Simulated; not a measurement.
# DyN, PBE: a self-consistent calculation at fixed positions

Program: an electronic-structure code (development build), plane waves with its own PAW datasets. The cell is a known structure type with other elements put in, then strained and with its atoms displaced. It was generated, and needn't be a real material.

## Input

Lengths are in Å, energies in eV and positions fractional. Keys for the starting density, mixing and convergence are left out.

```yaml
crystal:
  lattice:
    - [0.000453, 2.451797, 2.451532]
    - [2.452092, -0.000191, 2.452176]
    - [2.451777, 2.452126, 0.000124]
  atoms:
    - { symbol: Dy, position: [0.990458, 0.992737, 0.020775] }
    - { symbol: "N", position: [0.484688, 0.513043, 0.495995] }
kpoints:
  mp_grid: { grid: [6, 6, 6], shift: [0.0, 0.0, 0.0] }
magnetization:
  spin_polarized: false
scf:
  occupations: { method: gaussian, width: 0.134 }
  lower_state_search: "off"
hamiltonian:
  pseudopotentials: { kind: paw }
  xc: pbe
basis:
  ecutwfc: 420
```

## Result

- Free energy: -10988.2623 eV per cell, -5494.1312 eV per atom (its zero depends on the PAW datasets)
- Energy extrapolated to zero smearing: -10988.1368 eV per cell
- Valence electrons: 25
- k-points at the start of the run: 112
- Spin: not polarised

Electrons near each atom are the smooth valence density's integral over a sphere (radii in Å: Dy 1.40, N 1.02). The spheres may overlap, only waves up to 11 Å⁻¹ are summed, and the values aren't ionic charges.

| Atom | Electrons |
|---|---|
| Dy 1 | 18.01 |
| N 2 | 4.77 |

Long-wave Fourier components of the smooth valence density, as its integral over the cell times exp(-iG·r), in electrons:

| h k l | d, Å | Re | Im |
|---|---|---|---|
| 0 1 0 | 2.832 | 8.81 | 0.83 |
| 1 1 1 | 2.831 | 8.81 | -0.43 |
| 0 0 1 | 2.831 | 8.71 | -1.67 |
| 1 0 0 | 2.831 | 8.80 | 0.41 |
| 1 0 1 | 2.452 | 13.5 | -0.40 |
| 1 1 0 | 2.452 | 13.5 | 1.16 |
| 0 1 1 | 2.452 | 13.5 | -1.07 |
| 0 1 -1 | 1.734 | 8.37 | 1.07 |
| 1 2 1 | 1.734 | 8.49 | 0.08 |
| 1 1 2 | 1.734 | 8.40 | -0.99 |
| 1 -1 0 | 1.734 | 8.47 | 0.36 |
| 2 1 1 | 1.734 | 8.47 | 0.45 |
| 1 0 -1 | 1.733 | 8.36 | 1.43 |
| 1 -1 1 | 1.479 | 4.36 | -0.81 |

This state isn't known to be the ground state.
